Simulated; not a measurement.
# Rh4Mn12N4, PBE: a self-consistent calculation at fixed positions

Program: an electronic-structure code (development build), plane waves with its own PAW datasets. The cell is disordered. It was generated, and needn't be a real material.

## Input

Lengths are in Å, energies in eV and positions fractional. Keys for the starting density, mixing and convergence are left out.

```yaml
crystal:
  lattice:
    - [6.40419, -0.888617, -0.256217]
    - [-1.206319, 6.248355, -0.543749]
    - [0.665252, -0.045019, 6.702752]
  atoms:
    - { symbol: Rh, position: [0.241495, 0.160041, 0.108472] }
    - { symbol: Rh, position: [0.633575, 0.721251, 0.750689] }
    - { symbol: Rh, position: [0.436536, 0.20471, 0.712476] }
    - { symbol: Rh, position: [0.788472, 0.142307, 0.798911] }
    - { symbol: Mn, position: [0.072126, 0.247631, 0.439017] }
    - { symbol: Mn, position: [0.659164, 0.439307, 0.997872] }
    - { symbol: Mn, position: [0.006482, 0.783236, 0.962747] }
    - { symbol: Mn, position: [0.202604, 0.657748, 0.474742] }
    - { symbol: Mn, position: [0.804661, 0.732193, 0.294098] }
    - { symbol: Mn, position: [0.477696, 0.457348, 0.439983] }
    - { symbol: Mn, position: [0.822001, 0.454435, 0.587936] }
    - { symbol: Mn, position: [0.00077, 0.464074, 0.168078] }
    - { symbol: Mn, position: [0.743073, 0.08053, 0.16378] }
    - { symbol: Mn, position: [0.57268, 0.937237, 0.482753] }
    - { symbol: Mn, position: [0.999603, 0.908424, 0.610155] }
    - { symbol: Mn, position: [0.297055, 0.492898, 0.913069] }
    - { symbol: "N", position: [0.307384, 0.051118, 0.431805] }
    - { symbol: "N", position: [0.607101, 0.746177, 0.064088] }
    - { symbol: "N", position: [0.118034, 0.166757, 0.828231] }
    - { symbol: "N", position: [0.402169, 0.754738, 0.225085] }
kpoints:
  mp_grid: { grid: [3, 3, 3], shift: [0.0, 0.5, 0.0] }
magnetization:
  spin_polarized: false
scf:
  occupations: { method: fermi_dirac }
  lower_state_search: "off"
hamiltonian:
  pseudopotentials: { kind: paw }
  xc: pbe
basis:
  ecutwfc: 420
```

## Result

- Free energy: -73917.5519 eV per cell, -3695.8776 eV per atom (its zero depends on the PAW datasets)
- Energy extrapolated to zero smearing: -73916.9556 eV per cell
- Valence electrons: 268
- k-points at the start of the run: 14
- Spin: not polarised

Electrons near each atom are the smooth valence density's integral over a sphere (radii in Å: Rh 1.40, Mn 1.40, N 1.02). The spheres may overlap, only waves up to 11 Å⁻¹ are summed, and the values aren't ionic charges.

| Atom | Electrons |
|---|---|
| Rh 1 | 16.22 |
| Rh 2 | 16.54 |
| Rh 3 | 16.57 |
| Rh 4 | 16.52 |
| Mn 5 | 14.65 |
| Mn 6 | 14.79 |
| Mn 7 | 14.35 |
| Mn 8 | 14.70 |
| Mn 9 | 14.74 |
| Mn 10 | 14.54 |
| Mn 11 | 14.61 |
| Mn 12 | 14.63 |
| Mn 13 | 14.49 |
| Mn 14 | 14.85 |
| Mn 15 | 14.91 |
| Mn 16 | 14.64 |
| N 17 | 4.64 |
| N 18 | 4.84 |
| N 19 | 4.82 |
| N 20 | 4.62 |

Long-wave Fourier components of the smooth valence density, as its integral over the cell times exp(-iG·r), in electrons:

| h k l | d, Å | Re | Im |
|---|---|---|---|
| 0 0 1 | 6.693 | -10.3 | 6.61 |
| 1 0 0 | 6.133 | 4.96 | 19.5 |
| 0 1 0 | 6.027 | -10.1 | -5.94 |
| 1 -1 0 | 5.189 | 22.7 | 3.00 |
| 0 1 -1 | 4.710 | -12.8 | -15.3 |
| 1 0 1 | 4.581 | -3.45 | -7.42 |
| 1 0 -1 | 4.465 | 13.5 | 17.9 |
| 1 -1 1 | 4.326 | 18.8 | 3.67 |
| 0 1 1 | 4.279 | -0.57 | -2.94 |
| 1 -1 -1 | 3.908 | -2.55 | -13.9 |
| 1 1 0 | 3.751 | -10.7 | 10.1 |
| 0 0 2 | 3.346 | 20.4 | -5.86 |
| 1 1 -1 | 3.335 | 13.6 | -12.6 |
| 1 1 1 | 3.212 | -3.51 | 30.0 |

This state isn't known to be the ground state.
